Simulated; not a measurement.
# Cs4Si2Sb4, PBE: a self-consistent calculation at fixed positions

Program: an electronic-structure code (development build), plane waves with its own PAW datasets. The cell is a known structure type with other elements put in, then strained and with its atoms displaced. It was generated, and needn't be a real material.

## Input

Lengths are in Å, energies in eV and positions fractional. Keys for the starting density, mixing and convergence are left out.

```yaml
crystal:
  lattice:
    - [0.215489, -0.002164, 6.458333]
    - [7.320203, -4.028494, 3.472532]
    - [6.941203, 3.716957, -2.988353]
  atoms:
    - { symbol: Cs, position: [0.321931, 0.002078, 0.692584] }
    - { symbol: Cs, position: [0.617057, 0.0231, 0.308826] }
    - { symbol: Cs, position: [0.177162, 0.720007, 0.00678] }
    - { symbol: Cs, position: [0.826069, 0.314987, 0.977575] }
    - { symbol: Si, position: [0.254644, 0.488, 0.531545] }
    - { symbol: Si, position: [0.745925, 0.500562, 0.47769] }
    - { symbol: Sb, position: [0.374068, 0.725272, 0.449933] }
    - { symbol: Sb, position: [0.625354, 0.270375, 0.533916] }
    - { symbol: Sb, position: [0.169535, 0.460025, 0.752842] }
    - { symbol: Sb, position: [0.825169, 0.544766, 0.2667] }
kpoints:
  mp_grid: { grid: [4, 3, 3], shift: [0.0, 0.0, 0.0] }
magnetization:
  spin_polarized: false
scf:
  occupations: { method: fermi_dirac }
  lower_state_search: "off"
hamiltonian:
  pseudopotentials: { kind: paw }
  xc: pbe
basis:
  ecutwfc: 420
```

## Result

- Free energy: -49888.5420 eV per cell, -4988.8542 eV per atom (its zero depends on the PAW datasets)
- Energy extrapolated to zero smearing: -49888.5321 eV per cell
- Valence electrons: 104
- k-points at the start of the run: 19
- Spin: not polarised

Electrons near each atom are the smooth valence density's integral over a sphere (radii in Å: Cs 1.40, Si 1.40, Sb 1.40). The spheres may overlap, only waves up to 11 Å⁻¹ are summed, and the values aren't ionic charges.

| Atom | Electrons |
|---|---|
| Cs 1 | 6.71 |
| Cs 2 | 6.71 |
| Cs 3 | 6.73 |
| Cs 4 | 6.72 |
| Si 5 | 4.05 |
| Si 6 | 4.41 |
| Sb 7 | 13.44 |
| Sb 8 | 13.43 |
| Sb 9 | 13.57 |
| Sb 10 | 13.72 |

Long-wave Fourier components of the smooth valence density, as its integral over the cell times exp(-iG·r), in electrons:

| h k l | d, Å | Re | Im |
|---|---|---|---|
| 0 1 1 | 7.114 | 16.4 | 0.76 |
| 0 1 0 | 6.923 | -26.2 | -0.54 |
| 0 0 1 | 6.678 | -24.1 | -0.35 |
| 1 1 0 | 6.027 | 5.28 | -1.65 |
| 1 0 -1 | 5.729 | -1.59 | -4.67 |
| 1 0 0 | 4.957 | -7.41 | -1.20 |
| 1 1 -1 | 4.949 | 4.95 | -0.30 |
| 1 2 0 | 4.222 | 17.1 | 1.93 |
| 0 2 1 | 4.123 | -9.88 | 4.59 |
| 1 1 1 | 4.114 | -20.0 | 0.08 |
| 1 -1 -1 | 4.022 | 17.0 | -0.20 |
| 0 1 2 | 3.968 | -4.21 | -3.72 |
| 1 2 1 | 3.949 | 7.53 | 0.46 |
| 1 0 -2 | 3.920 | -14.0 | 2.15 |

This state isn't known to be the ground state.
